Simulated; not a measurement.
# SbS4Cu3, PBE: a self-consistent calculation at fixed positions

Program: an electronic-structure code (development build), plane waves with its own PAW datasets. The cell matches entry 1538022 of the Crystallography Open Database, at 1.016 times its volume per atom.

## Input

Lengths are in Å, energies in eV and positions fractional. Keys for the starting density, mixing and convergence are left out.

```yaml
crystal:
  lattice:
    - [0.0, 5.408464, 0.0]
    - [5.408464, 0.0, 0.0]
    - [2.704232, 2.704232, -5.408464]
  atoms:
    - { symbol: Sb, position: [0.0, 0.0, 0.0] }
    - { symbol: S, position: [0.375, 0.375, 0.75] }
    - { symbol: S, position: [0.625, 0.125, 0.25] }
    - { symbol: S, position: [0.875, 0.875, 0.75] }
    - { symbol: S, position: [0.125, 0.625, 0.25] }
    - { symbol: Cu, position: [0.75, 0.25, 0.5] }
    - { symbol: Cu, position: [0.25, 0.75, 0.5] }
    - { symbol: Cu, position: [0.5, 0.5, 0.0] }
kpoints:
  mp_grid: { grid: [4, 4, 4], shift: [0.0, 0.0, 0.5] }
magnetization:
  spin_polarized: false
scf:
  occupations: { method: cold, width: 0.089 }
  lower_state_search: "off"
hamiltonian:
  pseudopotentials: { kind: paw }
  xc: pbe
basis:
  ecutwfc: 420
```

## Result

- Free energy: -29969.7599 eV per cell, -3746.2200 eV per atom (its zero depends on the PAW datasets)
- Energy extrapolated to zero smearing: -29969.7599 eV per cell
- Valence electrons: 96
- k-points at the start of the run: 11
- Spin: not polarised

Electrons near each atom are the smooth valence density's integral over a sphere (radii in Å: Sb 1.40, S 1.32, Cu 1.40). The spheres may overlap, only waves up to 11 Å⁻¹ are summed, and the values aren't ionic charges.

| Atom | Electrons |
|---|---|
| Sb 1 | 13.36 |
| S 2 | 5.47 |
| S 3 | 5.47 |
| S 4 | 5.47 |
| S 5 | 5.47 |
| Cu 6 | 18.64 |
| Cu 7 | 18.64 |
| Cu 8 | 18.64 |

Long-wave Fourier components of the smooth valence density, as its integral over the cell times exp(-iG·r), in electrons:

| h k l | d, Å | Re | Im |
|---|---|---|---|
| 0 0 1 | 5.409 | -5.07 | 0.00 |
| 0 1 0 | 4.838 | -5.26 | 0.00 |
| 0 1 1 | 4.838 | -5.26 | 0.00 |
| 1 0 0 | 4.838 | -5.26 | 0.00 |
| 1 0 1 | 4.838 | -5.26 | 0.00 |
| 1 1 1 | 3.824 | -5.69 | 0.00 |
| 1 -1 0 | 3.824 | -5.69 | 0.00 |
| 1 1 0 | 3.123 | 53.5 | 11.2 |
| 1 1 2 | 3.123 | 53.5 | -11.2 |
| 1 -1 1 | 3.123 | 53.5 | 11.2 |
| 1 -1 -1 | 3.123 | 53.5 | -11.2 |
| 0 1 2 | 3.000 | -5.90 | 0.00 |
| 0 1 -1 | 3.000 | -5.90 | 0.00 |
| 1 0 2 | 3.000 | -5.90 | 0.00 |

This state isn't known to be the ground state.
